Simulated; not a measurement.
# Si2C2, PBE: a self-consistent calculation at fixed positions

Program: an electronic-structure code (development build), plane waves with its own PAW datasets. The cell is disordered. It was generated, and needn't be a real material.

## Input

Lengths are in Å, energies in eV and positions fractional. Keys for the starting density, mixing and convergence are left out.

```yaml
crystal:
  lattice:
    - [3.193733, -0.091274, -0.040799]
    - [-0.12078, 4.584023, -0.519527]
    - [0.639847, 0.234764, 3.035171]
  atoms:
    - { symbol: Si, position: [0.133647, 0.202344, 0.722011] }
    - { symbol: Si, position: [0.388455, 0.711093, 0.773337] }
    - { symbol: C, position: [0.694439, 0.024689, 0.282998] }
    - { symbol: C, position: [0.906598, 0.507115, 0.293403] }
kpoints:
  mp_grid: { grid: [6, 4, 6], shift: [0.5, 0.0, 0.5] }
magnetization:
  spin_polarized: false
scf:
  occupations: { method: fermi_dirac }
  lower_state_search: "off"
hamiltonian:
  pseudopotentials: { kind: paw }
  xc: pbe
basis:
  ecutwfc: 420
```

## Result

- Free energy: -1766.6407 eV per cell, -441.6602 eV per atom (its zero depends on the PAW datasets)
- Energy extrapolated to zero smearing: -1766.6112 eV per cell
- Valence electrons: 16
- k-points at the start of the run: 72
- Spin: not polarised

Electrons near each atom are the smooth valence density's integral over a sphere (radii in Å: Si 1.40, C 1.06). The spheres may overlap, only waves up to 11 Å⁻¹ are summed, and the values aren't ionic charges.

| Atom | Electrons |
|---|---|
| Si 1 | 3.57 |
| Si 2 | 3.42 |
| C 3 | 3.54 |
| C 4 | 3.51 |

Long-wave Fourier components of the smooth valence density, as its integral over the cell times exp(-iG·r), in electrons:

| h k l | d, Å | Re | Im |
|---|---|---|---|
| 0 1 0 | 4.606 | 0.09 | -0.31 |
| 1 0 0 | 3.133 | 1.08 | 1.98 |
| 0 0 1 | 3.052 | -1.17 | -2.46 |
| 1 -1 0 | 2.648 | -2.22 | 1.38 |
| 0 1 -1 | 2.581 | 0.28 | 0.20 |
| 1 1 0 | 2.537 | -1.78 | 0.15 |
| 0 1 1 | 2.509 | -0.11 | 0.21 |
| 1 0 1 | 2.428 | 2.72 | -1.39 |
| 0 2 0 | 2.303 | 2.75 | -0.87 |
| 1 -1 1 | 2.203 | 0.50 | 1.80 |
| 1 1 1 | 2.096 | 1.11 | 1.24 |
| 1 0 -1 | 2.005 | -1.86 | 0.12 |
| 1 -2 0 | 1.898 | 0.07 | 1.36 |
| 0 2 -1 | 1.866 | 0.02 | 1.70 |

This state isn't known to be the ground state.
